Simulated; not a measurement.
# SrCl2, a composed functional: a self-consistent calculation at fixed positions

Program: an electronic-structure code (development build), plane waves with its own PAW datasets. The cell matches entry 1010899 of the Crystallography Open Database, at 1.006 times its volume per atom.

## Input

Lengths are in Å, energies in eV and positions fractional. Keys for the starting density, mixing and convergence are left out.

```yaml
crystal:
  lattice:
    - [0.0, 3.506682, 3.506682]
    - [3.506682, 0.0, 3.506682]
    - [3.506682, 3.506682, 0.0]
  atoms:
    - { symbol: Sr, position: [0.0, 0.0, 0.0] }
    - { symbol: Cl, position: [0.25, 0.25, 0.25] }
    - { symbol: Cl, position: [0.75, 0.75, 0.75] }
kpoints:
  mp_grid: { grid: [3, 3, 3], shift: [0, 0, 0] }
magnetization:
  spin_polarized: false
scf:
  occupations: { method: fermi_dirac }
hamiltonian:
  pseudopotentials: { kind: paw }
  xc:
    exchange: pbe
    correlation: pbe
    exx: { coeff: 0.234, omega: 0.34 }
basis:
  ecutwfc: 420
```

## Result

The hybrid ran on the mesh above. Its free energy and density were then corrected to a 5×5×5 mesh, by adding the change that a PBE run showed between the two meshes.

- Free energy: -5714.5158 eV per cell, -1904.8386 eV per atom (its zero depends on the PAW datasets)
- Valence electrons: 24
- k-points at the start of the run: 4
- Spin: not polarised

Electrons near each atom are the smooth valence density's integral over a sphere (radii in Å: Sr 1.40, Cl 1.28). The spheres may overlap, only waves up to 11 Å⁻¹ are summed, and the values aren't ionic charges.

| Atom | Electrons |
|---|---|
| Sr 1 | 7.94 |
| Cl 2 | 6.27 |
| Cl 3 | 6.27 |

Long-wave Fourier components of the smooth valence density, as its integral over the cell times exp(-iG·r), in electrons:

| h k l | d, Å | Re | Im |
|---|---|---|---|
| 0 1 0 | 4.049 | 6.12 | 0.00 |
| 1 0 0 | 4.049 | 6.12 | 0.00 |
| 1 1 1 | 4.049 | 6.12 | 0.00 |
| 0 0 1 | 4.049 | 6.12 | 0.00 |
| 0 1 1 | 3.507 | -3.24 | 0.00 |
| 1 0 1 | 3.507 | -3.24 | 0.00 |
| 1 1 0 | 3.507 | -3.24 | 0.00 |
| 0 1 -1 | 2.480 | 8.64 | 0.00 |
| 1 0 -1 | 2.480 | 8.64 | 0.00 |
| 1 1 2 | 2.480 | 8.64 | 0.00 |
| 1 2 1 | 2.480 | 8.64 | 0.00 |
| 1 -1 0 | 2.480 | 8.64 | 0.00 |
| 2 1 1 | 2.480 | 8.64 | 0.00 |
| 0 1 2 | 2.115 | 2.64 | 0.00 |

This state isn't known to be the ground state.
